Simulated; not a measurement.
# Eu3SnO, PBE +U: a self-consistent calculation at fixed positions

Program: an electronic-structure code (development build), plane waves with its own PAW datasets. The cell is a known structure type with other elements put in, then strained and with its atoms displaced. It was generated, and needn't be a real material.

## Input

Lengths are in Å, energies in eV and positions fractional. Keys for the starting density, mixing and convergence are left out.

```yaml
crystal:
  lattice:
    - [4.991449, 0.011797, -0.018278]
    - [0.011797, 5.003133, -0.020025]
    - [-0.018278, -0.020025, 4.990693]
  atoms:
    - { symbol: Eu, position: [0.481708, 0.9227, 0.961812], spin: 7.0 }
    - { symbol: Eu, position: [0.000769, 0.535364, 0.0009], spin: 7.0 }
    - { symbol: Eu, position: [0.015168, 0.971258, 0.49887], spin: 7.0 }
    - { symbol: Sn, position: [0.441613, 0.474038, 0.474729] }
    - { symbol: O, position: [0.015679, 0.982561, 0.017] }
kpoints:
  mp_grid: { grid: [4, 4, 4], shift: [0.0, 0.5, 0.0] }
magnetization:
  spin_polarized: true
scf:
  occupations: { method: methfessel_paxton, width: 0.0879 }
hamiltonian:
  pseudopotentials: { kind: paw }
  xc: pbe
  hubbard:
    sites: [{ species: Eu, l: f, u_eff: 3.49 }]
    projectors: all-electron-ortho-atomic
basis:
  ecutwfc: 420
```

## Result

- Free energy: -32894.6452 eV per cell, -6578.9290 eV per atom (its zero depends on the PAW datasets)
- Energy extrapolated to zero smearing: -32894.6451 eV per cell
- Valence electrons: 71
- k-points at the start of the run: 32
- Spin: collinear
- Total spin moment of the cell: about 21.0 μB

Electrons near each atom are the smooth valence density's integral over a sphere (radii in Å: Eu 1.40, Sn 1.40, O 0.95). The spheres may overlap, only waves up to 11 Å⁻¹ are summed, and the values aren't ionic charges. The spin moments are the program's own, from other spheres that don't overlap.

| Atom | Electrons | Spin moment, μB |
|---|---|---|
| Eu 1 | 14.95 | 6.64 |
| Eu 2 | 15.01 | 6.55 |
| Eu 3 | 14.94 | 6.66 |
| Sn 4 | 12.33 | -0.12 |
| O 5 | 5.68 | -0.09 |

Long-wave Fourier components of the smooth valence density, as the integral over the cell of the density times exp(-iG·r), in electrons:

| h k l | d, Å | Re | Im |
|---|---|---|---|
| 0 1 0 | 5.003 | 6.17 | 10.4 |
| 1 0 0 | 4.991 | 8.26 | -7.55 |
| 0 0 1 | 4.990 | 7.23 | 0.63 |
| 0 1 -1 | 3.547 | 3.17 | 4.29 |
| 1 0 -1 | 3.542 | 3.15 | 4.50 |
| 1 1 0 | 3.542 | 4.11 | 1.96 |
| 1 -1 0 | 3.525 | 3.46 | -0.55 |
| 0 1 1 | 3.519 | 0.36 | 10.7 |
| 1 0 1 | 3.516 | 2.56 | 0.67 |
| 1 1 -1 | 2.903 | -30.5 | -4.35 |
| 1 -1 1 | 2.880 | -30.7 | -2.41 |
| 1 -1 -1 | 2.879 | -29.4 | 5.13 |
| 1 1 1 | 2.874 | -26.4 | -11.1 |
| 0 2 0 | 2.502 | 29.9 | 9.19 |

This state isn't known to be the ground state.
